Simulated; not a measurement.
# Na2Al2H8, r2SCAN: a self-consistent calculation at fixed positions

Program: an electronic-structure code (development build), plane waves with its own PAW datasets. The cell is strained, with displaced atoms. It was generated, and needn't be a real material.

## Input

Lengths are in Å, energies in eV and positions fractional. Keys for the starting density, mixing and convergence are left out.

```yaml
crystal:
  lattice:
    - [-0.001238, 4.827897, 0.001234]
    - [4.821917, -0.001238, -0.050718]
    - [2.465782, 2.411981, -5.295669]
  atoms:
    - { symbol: Na, position: [0.368322, 0.137591, 0.751953] }
    - { symbol: Na, position: [0.616026, 0.875227, 0.248677] }
    - { symbol: Al, position: [0.878914, 0.640175, 0.735294] }
    - { symbol: Al, position: [0.128667, 0.390545, 0.248652] }
    - { symbol: H, position: [0.631697, 0.302151, 0.922321] }
    - { symbol: H, position: [0.810512, 0.451734, 0.410918] }
    - { symbol: H, position: [0.941857, 0.79511, 0.922541] }
    - { symbol: H, position: [0.285884, 0.130655, 0.420407] }
    - { symbol: H, position: [0.368395, 0.697072, 0.082907] }
    - { symbol: H, position: [0.197037, 0.565217, 0.580524] }
    - { symbol: H, position: [0.053606, 0.222199, 0.083675] }
    - { symbol: H, position: [0.724806, 0.862376, 0.584485] }
kpoints:
  mp_grid: { grid: [4, 4, 4], shift: [0.0, 0.0, 0.0] }
magnetization:
  spin_polarized: false
scf:
  occupations: { method: fermi_dirac }
  lower_state_search: "off"
hamiltonian:
  pseudopotentials: { kind: paw }
  xc: r2scan
basis:
  ecutwfc: 500
```

## Result

- Free energy: -4187.7884 eV per cell, -348.9824 eV per atom (its zero depends on the PAW datasets)
- Energy extrapolated to zero smearing: -4187.7884 eV per cell
- Valence electrons: 32
- k-points at the start of the run: 36
- Spin: not polarised

Electrons near each atom are the smooth valence density's integral over a sphere (radii in Å: Na 1.40, Al 1.40, H 0.66). The spheres may overlap, only waves up to 11 Å⁻¹ are summed, and the values aren't ionic charges.

| Atom | Electrons |
|---|---|
| Na 1 | 8.30 |
| Na 2 | 8.31 |
| Al 3 | 2.46 |
| Al 4 | 2.47 |
| H 5 | 0.70 |
| H 6 | 0.73 |
| H 7 | 0.69 |
| H 8 | 0.70 |
| H 9 | 0.74 |
| H 10 | 0.73 |
| H 11 | 0.70 |
| H 12 | 0.75 |

Long-wave Fourier components of the smooth valence density, as the integral over the cell of the density times exp(-iG·r), in electrons:

| h k l | d, Å | Re | Im |
|---|---|---|---|
| 0 0 1 | 5.270 | 0.09 | -0.09 |
| 0 1 1 | 4.420 | 8.61 | -0.41 |
| 1 0 0 | 4.390 | -8.08 | -0.54 |
| 1 0 1 | 4.388 | 7.73 | 0.50 |
| 0 1 0 | 4.350 | 7.72 | -0.16 |
| 1 -1 0 | 3.412 | 0.48 | 0.02 |
| 1 1 1 | 3.411 | -0.70 | 0.05 |
| 1 -1 -1 | 2.884 | -13.7 | -1.22 |
| 1 1 2 | 2.882 | 14.0 | 0.14 |
| 0 1 2 | 2.868 | -6.91 | 0.45 |
| 1 -1 1 | 2.845 | 13.9 | 1.42 |
| 1 1 0 | 2.845 | -13.8 | -0.01 |
| 1 0 -1 | 2.841 | -7.79 | -0.44 |
| 1 0 2 | 2.840 | 7.93 | 0.33 |

This state isn't known to be the ground state.
